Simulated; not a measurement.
# S7Si4Te, PBEsol with spin-orbit coupling: a self-consistent calculation at fixed positions

Program: an electronic-structure code (development build), plane waves with its own PAW datasets. The cell is a known structure type with other elements put in, then strained and with its atoms displaced. It was generated, and needn't be a real material.

## Input

Lengths are in Å, energies in eV and positions fractional. Keys for the starting density, mixing and convergence are left out.

```yaml
crystal:
  lattice:
    - [-0.163026, 5.027619, 4.997887]
    - [4.890413, -0.12951, 4.964371]
    - [4.762194, 4.865883, -0.00129]
  atoms:
    - { symbol: S, position: [0.737715, 0.772593, 0.753653] }
    - { symbol: S, position: [0.758467, 0.249103, 0.239618] }
    - { symbol: S, position: [0.764916, 0.236227, 0.738664] }
    - { symbol: S, position: [0.256315, 0.697412, 0.787861] }
    - { symbol: S, position: [0.252692, 0.764395, 0.224911] }
    - { symbol: S, position: [0.771416, 0.733729, 0.274057] }
    - { symbol: S, position: [0.263405, 0.257196, 0.739895] }
    - { symbol: Si, position: [0.63789, 0.620331, 0.612209] }
    - { symbol: Si, position: [0.122731, 0.620861, 0.638009] }
    - { symbol: Si, position: [0.643311, 0.657724, 0.102317] }
    - { symbol: Si, position: [0.641441, 0.12872, 0.617396] }
    - { symbol: Te, position: [0.010355, 0.988475, 0.001231] }
kpoints:
  mp_grid: { grid: [3, 3, 3], shift: [0.5, 0.0, 0.0] }
magnetization:
  noncollinear: true
  spin_orbit: true
scf:
  occupations: { method: fermi_dirac }
hamiltonian:
  pseudopotentials: { kind: paw_fr }
  xc: pbesol
total_charge: 1
basis:
  ecutwfc: 420
```

## Result

- Free energy: -15587.5350 eV per cell, -1298.9613 eV per atom (its zero depends on the PAW datasets)
- Energy extrapolated to zero smearing: -15587.4485 eV per cell
- Valence electrons: 73
- k-points at the start of the run: 14
- Spin: spinor wavefunctions, with every site's spin moment under 0.01 μB

Electrons near each atom are the smooth valence density's integral over a sphere (radii in Å: S 1.32, Si 1.40, Te 1.40). The spheres may overlap, only waves up to 11 Å⁻¹ are summed, and the values aren't ionic charges.

| Atom | Electrons |
|---|---|
| S 1 | 5.95 |
| S 2 | 5.48 |
| S 3 | 5.63 |
| S 4 | 5.57 |
| S 5 | 5.46 |
| S 6 | 5.78 |
| S 7 | 5.49 |
| Si 8 | 4.10 |
| Si 9 | 3.88 |
| Si 10 | 3.94 |
| Si 11 | 4.28 |
| Te 12 | 14.30 |

Long-wave Fourier components of the smooth valence density, as its integral over the cell times exp(-iG·r), in electrons:

| h k l | d, Å | Re | Im |
|---|---|---|---|
| 1 0 0 | 5.872 | 10.4 | 8.11 |
| 0 1 0 | 5.820 | 9.03 | 9.19 |
| 0 0 1 | 5.622 | 10.5 | 8.32 |
| 1 1 1 | 5.619 | 8.73 | -7.69 |
| 1 0 1 | 5.005 | 16.8 | -4.21 |
| 1 1 0 | 4.982 | 16.2 | 1.77 |
| 0 1 1 | 4.901 | 17.1 | 1.69 |
| 1 -1 0 | 3.609 | 7.37 | 0.25 |
| 2 1 1 | 3.542 | 7.24 | 0.09 |
| 0 1 -1 | 3.520 | 6.99 | 2.98 |
| 1 0 -1 | 3.506 | 7.20 | -1.46 |
| 1 2 1 | 3.482 | 7.16 | -0.75 |
| 1 1 2 | 3.404 | 6.97 | -2.70 |
| 2 0 1 | 3.068 | 10.9 | -2.79 |

This state isn't known to be the ground state.
